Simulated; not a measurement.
# Sc2La2Se2O2, PBEsol: a self-consistent calculation at fixed positions

Program: an electronic-structure code (development build), plane waves with its own PAW datasets. The cell is a known structure type with other elements put in, then strained and with its atoms displaced. It was generated, and needn't be a real material.

## Input

Lengths are in Å, energies in eV and positions fractional. Keys for the starting density, mixing and convergence are left out.

```yaml
crystal:
  lattice:
    - [4.077588, -0.008682, 0.001825]
    - [-0.008682, 4.082081, -0.011404]
    - [0.003947, -0.024667, 8.894622]
  atoms:
    - { symbol: Sc, position: [0.286488, 0.713369, 0.508286] }
    - { symbol: Sc, position: [0.786954, 0.273574, 0.479753] }
    - { symbol: La, position: [0.215119, 0.245437, 0.179692] }
    - { symbol: La, position: [0.696694, 0.742197, 0.834749] }
    - { symbol: Se, position: [0.263749, 0.216165, 0.691938] }
    - { symbol: Se, position: [0.731901, 0.705603, 0.334767] }
    - { symbol: O, position: [0.286467, 0.760529, 0.99249] }
    - { symbol: O, position: [0.711897, 0.243742, 0.946338] }
kpoints:
  mp_grid: { grid: [5, 5, 2], shift: [0.5, 0.5, 0.5] }
magnetization:
  spin_polarized: false
scf:
  occupations: { method: fermi_dirac }
  lower_state_search: "off"
hamiltonian:
  pseudopotentials: { kind: paw }
  xc: pbesol
basis:
  ecutwfc: 420
```

## Result

- Free energy: -28523.7505 eV per cell, -3565.4688 eV per atom (its zero depends on the PAW datasets)
- Energy extrapolated to zero smearing: -28523.6729 eV per cell
- Valence electrons: 88
- k-points at the start of the run: 25
- Spin: not polarised

Electrons near each atom are the smooth valence density's integral over a sphere (radii in Å: Sc 1.40, La 1.40, Se 1.40, O 0.95). The spheres may overlap, only waves up to 11 Å⁻¹ are summed, and the values aren't ionic charges.

| Atom | Electrons |
|---|---|
| Sc 1 | 10.07 |
| Sc 2 | 10.20 |
| La 3 | 8.18 |
| La 4 | 8.48 |
| Se 5 | 15.23 |
| Se 6 | 15.56 |
| O 7 | 5.59 |
| O 8 | 5.60 |

Long-wave Fourier components of the smooth valence density, as its integral over the cell times exp(-iG·r), in electrons:

| h k l | d, Å | Re | Im |
|---|---|---|---|
| 0 0 1 | 8.895 | -13.0 | 2.24 |
| 0 0 2 | 4.447 | 2.41 | 8.72 |
| 0 1 0 | 4.082 | -3.43 | -0.36 |
| 1 0 0 | 4.078 | -5.70 | -0.21 |
| 0 1 -1 | 3.718 | -7.68 | -5.97 |
| 1 0 1 | 3.708 | 10.8 | -4.85 |
| 1 0 -1 | 3.705 | -14.0 | 1.55 |
| 0 1 1 | 3.702 | 15.8 | 4.29 |
| 0 1 -2 | 3.016 | 16.1 | 8.91 |
| 1 0 2 | 3.007 | -28.2 | -0.23 |
| 1 0 -2 | 3.004 | 27.1 | 4.82 |
| 0 1 2 | 2.999 | -20.3 | 0.00 |
| 0 0 3 | 2.965 | 7.45 | -1.23 |
| 1 -1 0 | 2.891 | 7.79 | -0.02 |

This state isn't known to be the ground state.
